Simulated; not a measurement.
# Sn, r2SCAN: a self-consistent calculation at fixed positions

Program: an electronic-structure code (development build), plane waves with its own PAW datasets. The cell matches entry 1540069 of the Crystallography Open Database, at 1.033 times its volume per atom.

## Input

Lengths are in Å, energies in eV and positions fractional. Keys for the starting density, mixing and convergence are left out.

```yaml
crystal:
  lattice:
    - [-1.60811635, 1.60811635, 2.94748039]
    - [1.60811635, -1.60811635, 2.94748039]
    - [1.60811635, 1.60811635, -2.94748039]
  atoms:
    - { symbol: Sn, position: [0.0, 0.0, 0.0] }
kpoints:
  mp_grid: { grid: [6, 6, 8], shift: [0.0, 0.0, 0.0] }
magnetization:
  spin_polarized: false
scf:
  occupations: { method: fermi_dirac }
  lower_state_search: "off"
hamiltonian:
  pseudopotentials: { kind: paw }
  xc: r2scan
basis:
  ecutwfc: 500
```

## Result

- Free energy: -6038.3675 eV per cell, -6038.3675 eV per atom (its zero depends on the PAW datasets)
- Energy extrapolated to zero smearing: -6038.3577 eV per cell
- Valence electrons: 14
- k-points at the start of the run: 89
- Spin: not polarised

Electrons near each atom are the smooth valence density's integral over a sphere (radii in Å: Sn 1.40). The spheres may overlap, only waves up to 11 Å⁻¹ are summed, and the values aren't ionic charges.

| Atom | Electrons |
|---|---|
| Sn 1 | 12.06 |

Long-wave Fourier components of the smooth valence density, as its integral over the cell times exp(-iG·r), in electrons:

| h k l | d, Å | Re | Im |
|---|---|---|---|
| 1 1 -1 | 2.947 | 8.01 | 0.00 |
| 0 1 0 | 2.823 | 7.67 | 0.00 |
| 0 1 -1 | 2.823 | 7.67 | 0.00 |
| 1 0 0 | 2.823 | 7.67 | 0.00 |
| 1 0 -1 | 2.823 | 7.67 | 0.00 |
| 0 0 1 | 2.274 | 6.09 | 0.00 |
| 1 -1 0 | 2.274 | 6.08 | 0.00 |
| 0 2 -1 | 1.801 | 4.50 | 0.00 |
| 1 1 -2 | 1.801 | 4.51 | 0.00 |
| 2 0 -1 | 1.801 | 4.50 | 0.00 |
| 1 1 0 | 1.801 | 4.51 | 0.00 |
| 1 2 -2 | 1.677 | 4.05 | 0.00 |
| 1 2 -1 | 1.677 | 4.05 | 0.00 |
| 2 1 -2 | 1.677 | 4.05 | 0.00 |

This state isn't known to be the ground state.
